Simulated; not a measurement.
# WBa2ZnO6Tl2Sr2, a composed functional: a self-consistent calculation at fixed positions

Program: an electronic-structure code (development build), plane waves with its own PAW datasets. The cell is a stack of two films. It was generated, and needn't be a real material.

## Input

Lengths are in Å, energies in eV and positions fractional. Keys for the starting density, mixing and convergence are left out.

```yaml
crystal:
  lattice:
    - [5.780743, -0.015442, 0.021962]
    - [2.876999, 4.942899, -0.022324]
    - [0.040253, -0.070486, 10.427203]
  atoms:
    - { symbol: W, position: [0.615078, 0.185162, 0.292906] }
    - { symbol: Ba, position: [0.955387, 0.522652, 0.407776] }
    - { symbol: Ba, position: [0.311925, 0.841997, 0.165047] }
    - { symbol: Zn, position: [0.974712, 0.497019, 0.05997] }
    - { symbol: O, position: [0.472306, 0.480095, 0.388748] }
    - { symbol: O, position: [0.928642, 0.03619, 0.38969] }
    - { symbol: O, position: [0.769766, 0.891622, 0.183495] }
    - { symbol: O, position: [0.321572, 0.336295, 0.18062] }
    - { symbol: O, position: [0.775931, 0.337921, 0.184558] }
    - { symbol: O, position: [0.471489, 0.028084, 0.399751] }
    - { symbol: Tl, position: [0.046258, 0.395852, 0.680597] }
    - { symbol: Tl, position: [0.362188, 0.736069, 0.783144] }
    - { symbol: Sr, position: [0.709555, 0.081103, 0.897255] }
    - { symbol: Sr, position: [0.699726, 0.082177, 0.559057] }
kpoints:
  mp_grid: { grid: [4, 4, 2], shift: [0.0, 0.5, 0.0] }
magnetization:
  spin_polarized: false
scf:
  occupations: { method: fermi_dirac }
  lower_state_search: "off"
hamiltonian:
  pseudopotentials: { kind: paw }
  xc: { exchange: { rpw86: 0.85, pbe: 0.15 }, correlation: pbesol }
basis:
  ecutwfc: 420
```

## Result

- Free energy: -59504.0546 eV per cell, -4250.2896 eV per atom (its zero depends on the PAW datasets)
- Energy extrapolated to zero smearing: -59504.0122 eV per cell
- Valence electrons: 128
- k-points at the start of the run: 16
- Spin: not polarised

Electrons near each atom are the smooth valence density's integral over a sphere (radii in Å: W 1.40, Ba 1.40, Zn 1.40, O 0.95, Tl 1.40, Sr 1.40). The spheres may overlap, only waves up to 11 Å⁻¹ are summed, and the values aren't ionic charges.

| Atom | Electrons |
|---|---|
| W 1 | 14.36 |
| Ba 2 | 7.41 |
| Ba 3 | 7.34 |
| Zn 4 | 11.08 |
| O 5 | 5.84 |
| O 6 | 5.83 |
| O 7 | 5.78 |
| O 8 | 5.76 |
| O 9 | 5.73 |
| O 10 | 5.80 |
| Tl 11 | 11.33 |
| Tl 12 | 11.26 |
| Sr 13 | 7.95 |
| Sr 14 | 8.37 |

Long-wave Fourier components of the smooth valence density, as its integral over the cell times exp(-iG·r), in electrons:

| h k l | d, Å | Re | Im |
|---|---|---|---|
| 0 0 1 | 10.426 | -6.17 | -24.8 |
| 0 0 2 | 5.213 | -18.3 | 0.81 |
| 1 0 0 | 5.003 | -1.52 | 13.8 |
| 1 1 0 | 4.981 | -4.20 | 14.8 |
| 0 1 0 | 4.950 | -1.74 | -15.4 |
| 1 0 1 | 4.535 | 17.5 | 3.49 |
| 0 1 -1 | 4.495 | 5.50 | 12.5 |
| 1 1 -1 | 4.495 | -15.4 | -6.39 |
| 1 1 1 | 4.494 | 10.5 | -6.46 |
| 1 0 -1 | 4.488 | -7.20 | -10.6 |
| 0 1 1 | 4.449 | -18.8 | 5.08 |
| 1 0 2 | 3.634 | 7.72 | -9.08 |
| 0 1 -2 | 3.614 | 0.95 | -12.4 |
| 1 1 -2 | 3.602 | -2.60 | -14.0 |

This state isn't known to be the ground state.
